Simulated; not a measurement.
# OCH4, PBE: a self-consistent calculation at fixed positions

Program: an electronic-structure code (development build), plane waves with its own PAW datasets. The system is an isolated atom, molecule or cluster in a periodic box.

## Input

Lengths are in Å, energies in eV and positions fractional. Keys for the starting density, mixing and convergence are left out.

```yaml
crystal:
  lattice:
    - [10.383954, 0.0, 0.0]
    - [0.0, 10.70932, 0.0]
    - [0.0, 0.0, 10.944971]
  atoms:
    - { symbol: O, position: [0.561255363, 0.405634583, 0.519153148] }
    - { symbol: C, position: [0.507570678, 0.525884362, 0.49044917] }
    - { symbol: H, position: [0.581655456, 0.408621846, 0.603098939] }
    - { symbol: H, position: [0.418344544, 0.532799534, 0.538939256] }
    - { symbol: H, position: [0.497331863, 0.527359325, 0.396901061] }
    - { symbol: H, position: [0.553611187, 0.594365417, 0.526294654] }
kpoints:
  mp_grid: { grid: [1, 1, 1], shift: [0.0, 0.0, 0.0] }
magnetization:
  spin_polarized: false
scf:
  occupations: { method: fermi_dirac }
  lower_state_search: "off"
hamiltonian:
  pseudopotentials: { kind: paw }
  xc: pbe
basis:
  ecutwfc: 420
```

## Result

- Free energy: -881.2459 eV per cell, -146.8743 eV per atom (its zero depends on the PAW datasets)
- Energy extrapolated to zero smearing: -881.2459 eV per cell
- Valence electrons: 14
- k-points at the start of the run: 1
- Spin: not polarised

Electrons near each atom are the smooth valence density's integral over a sphere (radii in Å: O 0.95, C 1.06, H 0.66). The spheres may overlap, only waves up to 11 Å⁻¹ are summed, and the values aren't ionic charges.

| Atom | Electrons |
|---|---|
| O 1 | 5.97 |
| C 2 | 4.96 |
| H 3 | 1.13 |
| H 4 | 0.92 |
| H 5 | 0.96 |
| H 6 | 1.07 |

Long-wave Fourier components of the smooth valence density, as its integral over the cell times exp(-iG·r), in electrons:

| h k l | d, Å | Re | Im |
|---|---|---|---|
| 0 0 1 | 10.945 | -13.2 | 0.75 |
| 0 1 0 | 10.709 | -12.1 | -2.40 |
| 1 0 0 | 10.384 | -12.8 | 2.69 |
| 0 1 1 | 7.655 | 12.0 | 1.76 |
| 0 1 -1 | 7.655 | 10.7 | 2.82 |
| 1 0 1 | 7.533 | 11.6 | -3.15 |
| 1 0 -1 | 7.533 | 12.4 | -1.95 |
| 1 1 0 | 7.455 | 12.4 | -0.04 |
| 1 -1 0 | 7.455 | 9.66 | -4.20 |
| 1 1 1 | 6.161 | -11.9 | 0.66 |
| 1 1 -1 | 6.161 | -11.4 | -0.62 |
| 1 -1 1 | 6.161 | -8.20 | 4.17 |
| 1 -1 -1 | 6.161 | -9.95 | 3.83 |
| 0 0 2 | 5.473 | 11.0 | -1.43 |

This state isn't known to be the ground state.
